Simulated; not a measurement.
# Pt3Er3Sn3, a composed functional: a self-consistent calculation at fixed positions

Program: an electronic-structure code (development build), plane waves with its own PAW datasets. The cell is a known structure type with other elements put in, at an estimated volume. It was generated, and needn't be a real material.

## Input

Lengths are in Å, energies in eV and positions fractional. Keys for the starting density, mixing and convergence are left out.

```yaml
crystal:
  lattice:
    - [7.300022, 0.0, 0.0]
    - [-3.650011, 6.322008, 0.0]
    - [0.0, 0.0, 3.902924]
  atoms:
    - { symbol: Pt, position: [0.3333, 0.6667, 0.0] }
    - { symbol: Pt, position: [0.6667, 0.3333, 0.0] }
    - { symbol: Er, position: [0.605, 0.0, 0.5] }
    - { symbol: Er, position: [0.395, 0.395, 0.5] }
    - { symbol: Er, position: [0.0, 0.605, 0.5] }
    - { symbol: Pt, position: [0.0, 0.0, 0.5] }
    - { symbol: Sn, position: [0.265, 0.0, 0.0] }
    - { symbol: Sn, position: [0.735, 0.735, 0.0] }
    - { symbol: Sn, position: [0.0, 0.265, 0.0] }
kpoints:
  mp_grid: { grid: [3, 3, 5], shift: [0.0, 0.0, 0.5] }
magnetization:
  spin_polarized: false
scf:
  occupations: { method: fermi_dirac, width: 0.0168 }
  lower_state_search: standard
hamiltonian:
  pseudopotentials: { kind: paw }
  xc: { exchange: r2scan, correlation: pbe }
basis:
  ecutwfc: 500
```

## Result

- Free energy: -92011.6353 eV per cell, -10223.5150 eV per atom (its zero depends on the PAW datasets)
- Energy extrapolated to zero smearing: -92011.5880 eV per cell
- Valence electrons: 162
- k-points at the start of the run: 23 (the crystal's symmetry wasn't imposed)
- Spin: not polarised

Electrons near each atom are the smooth valence density's integral over a sphere (radii in Å: Pt 1.40, Er 1.40, Sn 1.40). The spheres may overlap, only waves up to 11 Å⁻¹ are summed, and the values aren't ionic charges.

| Atom | Electrons |
|---|---|
| Pt 1 | 17.20 |
| Pt 2 | 17.20 |
| Er 3 | 20.08 |
| Er 4 | 20.08 |
| Er 5 | 20.08 |
| Pt 6 | 17.29 |
| Sn 7 | 12.49 |
| Sn 8 | 12.49 |
| Sn 9 | 12.49 |

Long-wave Fourier components of the smooth valence density, as its integral over the cell times exp(-iG·r), in electrons:

| h k l | d, Å | Re | Im |
|---|---|---|---|
| 0 1 0 | 6.322 | -1.56 | 0.00 |
| 1 0 0 | 6.322 | -1.56 | 0.00 |
| 1 -1 0 | 6.322 | -1.57 | 0.00 |
| 0 0 1 | 3.903 | -7.27 | 0.00 |
| 1 1 0 | 3.650 | 5.48 | 15.1 |
| 1 -2 0 | 3.650 | 5.48 | 15.1 |
| 2 -1 0 | 3.650 | 5.48 | -15.1 |
| 0 1 1 | 3.321 | -7.75 | 0.00 |
| 0 1 -1 | 3.321 | -7.75 | 0.00 |
| 1 0 1 | 3.321 | -7.75 | 0.00 |
| 1 0 -1 | 3.321 | -7.75 | 0.00 |
| 1 -1 1 | 3.321 | -7.76 | 0.00 |
| 1 -1 -1 | 3.321 | -7.76 | 0.00 |
| 0 2 0 | 3.161 | 14.2 | 0.00 |

This state isn't known to be the ground state.
